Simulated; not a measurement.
# S6Ge2Ni2, r2SCAN: a self-consistent calculation at fixed positions

Program: an electronic-structure code (development build), plane waves with its own PAW datasets. The cell is a known structure type with other elements put in, at an estimated volume. It was generated, and needn't be a real material.

## Input

Lengths are in Å, energies in eV and positions fractional. Keys for the starting density, mixing and convergence are left out.

```yaml
crystal:
  lattice:
    - [5.754377, 0.0, 0.0]
    - [0.0, 10.137725, 0.0]
    - [0.0, 0.0, 3.528424]
  atoms:
    - { symbol: S, position: [0.2836, 0.083, 0.5] }
    - { symbol: S, position: [0.7164, 0.917, 0.5] }
    - { symbol: S, position: [0.2836, 0.417, 0.5] }
    - { symbol: S, position: [0.7164, 0.583, 0.5] }
    - { symbol: Ge, position: [0.0744, 0.25, 0.5] }
    - { symbol: Ge, position: [0.9256, 0.75, 0.5] }
    - { symbol: S, position: [0.864, 0.25, 0.0] }
    - { symbol: S, position: [0.136, 0.75, 0.0] }
    - { symbol: Ni, position: [0.5, 0.0, 0.0] }
    - { symbol: Ni, position: [0.5, 0.5, 0.0] }
kpoints:
  mp_grid: { grid: [3, 2, 5], shift: [0.5, 0.5, 0.0] }
magnetization:
  spin_polarized: false
scf:
  occupations: { method: fermi_dirac }
  lower_state_search: "off"
hamiltonian:
  pseudopotentials: { kind: paw }
  xc: r2scan
basis:
  ecutwfc: 500
```

## Result

- Free energy: -25732.3376 eV per cell, -2573.2338 eV per atom (its zero depends on the PAW datasets)
- Energy extrapolated to zero smearing: -25732.2388 eV per cell
- Valence electrons: 100
- k-points at the start of the run: 6
- Spin: not polarised

Electrons near each atom are the smooth valence density's integral over a sphere (radii in Å: S 1.32, Ge 1.40, Ni 1.38). The spheres may overlap, only waves up to 11 Å⁻¹ are summed, and the values aren't ionic charges.

| Atom | Electrons |
|---|---|
| S 1 | 5.54 |
| S 2 | 5.54 |
| S 3 | 5.54 |
| S 4 | 5.54 |
| Ge 5 | 13.86 |
| Ge 6 | 13.86 |
| S 7 | 5.53 |
| S 8 | 5.53 |
| Ni 9 | 17.50 |
| Ni 10 | 17.50 |

Long-wave Fourier components of the smooth valence density, as its integral over the cell times exp(-iG·r), in electrons:

| h k l | d, Å | Re | Im |
|---|---|---|---|
| 1 0 0 | 5.754 | -8.79 | 0.00 |
| 0 2 0 | 5.069 | 8.71 | 0.00 |
| 1 1 0 | 5.004 | -12.6 | 0.00 |
| 1 -1 0 | 5.004 | 12.6 | 0.00 |
| 1 2 0 | 3.804 | -54.8 | 0.00 |
| 1 -2 0 | 3.804 | -54.8 | 0.00 |
| 0 0 1 | 3.528 | 1.77 | 0.00 |
| 1 0 1 | 3.008 | -38.6 | 0.00 |
| 1 0 -1 | 3.008 | -38.6 | 0.00 |
| 1 3 0 | 2.914 | -4.74 | 0.00 |
| 1 -3 0 | 2.914 | 4.74 | 0.00 |
| 0 2 1 | 2.896 | 35.6 | 0.00 |
| 0 2 -1 | 2.896 | 35.6 | 0.00 |
| 1 1 1 | 2.884 | 17.1 | 0.00 |

This state isn't known to be the ground state.
